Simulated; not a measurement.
# HSiGaCa, PBE: a self-consistent calculation at fixed positions

Program: an electronic-structure code (development build), plane waves with its own PAW datasets. The cell matches entry 4124017 of the Crystallography Open Database, at 0.986 times its volume per atom.

## Input

Lengths are in Å, energies in eV and positions fractional. Keys for the starting density, mixing and convergence are left out.

```yaml
crystal:
  lattice:
    - [4.071267, 0.0, 0.0]
    - [-2.035633, 3.525824, 0.0]
    - [0.0, 0.0, 4.739711]
  atoms:
    - { symbol: H, position: [0.6667, 0.3333, 0.925] }
    - { symbol: Si, position: [0.3333, 0.6667, 0.4337] }
    - { symbol: Ga, position: [0.6667, 0.3333, 0.5568] }
    - { symbol: Ca, position: [0.0, 0.0, 0.0] }
kpoints:
  mp_grid: { grid: [5, 5, 4], shift: [0.0, 0.0, 0.0] }
magnetization:
  spin_polarized: false
scf:
  occupations: { method: fermi_dirac }
  lower_state_search: "off"
hamiltonian:
  pseudopotentials: { kind: paw }
  xc: pbe
basis:
  ecutwfc: 420
```

## Result

- Free energy: -6253.0253 eV per cell, -1563.2563 eV per atom (its zero depends on the PAW datasets)
- Energy extrapolated to zero smearing: -6253.0227 eV per cell
- Valence electrons: 28
- k-points at the start of the run: 33
- Spin: not polarised

Electrons near each atom are the smooth valence density's integral over a sphere (radii in Å: H 0.66, Si 1.40, Ga 1.40, Ca 1.40). The spheres may overlap, only waves up to 11 Å⁻¹ are summed, and the values aren't ionic charges.

| Atom | Electrons |
|---|---|
| H 1 | 0.68 |
| Si 2 | 3.39 |
| Ga 3 | 12.31 |
| Ca 4 | 8.45 |

Long-wave Fourier components of the smooth valence density, as its integral over the cell times exp(-iG·r), in electrons:

| h k l | d, Å | Re | Im |
|---|---|---|---|
| 0 0 1 | 4.740 | -4.24 | 3.21 |
| 0 1 0 | 3.526 | 0.13 | -7.76 |
| 1 0 0 | 3.526 | 0.13 | 7.76 |
| 1 -1 0 | 3.526 | 0.12 | -7.76 |
| 0 1 1 | 2.829 | 12.8 | 4.41 |
| 0 1 -1 | 2.829 | 6.27 | 7.39 |
| 1 0 1 | 2.829 | 6.27 | -7.39 |
| 1 0 -1 | 2.829 | 12.8 | -4.41 |
| 1 -1 1 | 2.829 | 12.8 | 4.40 |
| 1 -1 -1 | 2.829 | 6.28 | 7.39 |
| 0 0 2 | 2.370 | 11.0 | -4.43 |
| 1 1 0 | 2.036 | 11.2 | 0.00 |
| 1 -2 0 | 2.036 | 11.2 | 0.00 |
| 2 -1 0 | 2.036 | 11.2 | 0.00 |

This state isn't known to be the ground state.
